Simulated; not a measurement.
# AgBe, HSE06: a self-consistent calculation at fixed positions

Program: an electronic-structure code (development build), plane waves with its own PAW datasets. The cell is a known structure type with other elements put in, at an estimated volume. It was generated, and needn't be a real material.

## Input

Lengths are in Å, energies in eV and positions fractional. Keys for the starting density, mixing and convergence are left out.

```yaml
crystal:
  lattice:
    - [3.067571, 0.0, 0.0]
    - [0.0, 3.067571, 0.0]
    - [0.0, 0.0, 3.067571]
  atoms:
    - { symbol: Ag, position: [0.0, 0.0, 0.0] }
    - { symbol: Be, position: [0.5, 0.5, 0.5] }
kpoints:
  mp_grid: { grid: [4, 4, 4], shift: [0, 0, 0] }
magnetization:
  spin_polarized: false
scf:
  occupations: { method: fermi_dirac, width: 0.0205 }
hamiltonian:
  pseudopotentials: { kind: paw }
  xc: hse06
basis:
  ecutwfc: 420
```

## Result

The hybrid ran on the mesh above. Its free energy and density were then corrected to a 6×6×6 mesh, by adding the change that a PBE run showed between the two meshes.

- Free energy: -7686.1196 eV per cell, -3843.0598 eV per atom (its zero depends on the PAW datasets)
- Valence electrons: 21
- k-points at the start of the run: 10
- Spin: not polarised

Electrons near each atom are the smooth valence density's integral over a sphere (radii in Å: Ag 1.40, Be 1.31). The spheres may overlap, only waves up to 11 Å⁻¹ are summed, and the values aren't ionic charges.

| Atom | Electrons |
|---|---|
| Ag 1 | 18.16 |
| Be 2 | 1.54 |

Long-wave Fourier components of the smooth valence density, as its integral over the cell times exp(-iG·r), in electrons:

| h k l | d, Å | Re | Im |
|---|---|---|---|
| 0 0 1 | 3.068 | 12.3 | 0.00 |
| 0 1 0 | 3.068 | 12.3 | 0.00 |
| 1 0 0 | 3.068 | 12.3 | 0.00 |
| 0 1 1 | 2.169 | 9.29 | 0.00 |
| 0 1 -1 | 2.169 | 9.29 | 0.00 |
| 1 0 1 | 2.169 | 9.29 | 0.00 |
| 1 0 -1 | 2.169 | 9.29 | 0.00 |
| 1 1 0 | 2.169 | 9.29 | 0.00 |
| 1 -1 0 | 2.169 | 9.29 | 0.00 |
| 1 1 1 | 1.771 | 7.00 | 0.00 |
| 1 1 -1 | 1.771 | 7.00 | 0.00 |
| 1 -1 1 | 1.771 | 7.00 | 0.00 |
| 1 -1 -1 | 1.771 | 7.00 | 0.00 |
| 0 0 2 | 1.534 | 5.25 | 0.00 |

This state isn't known to be the ground state.
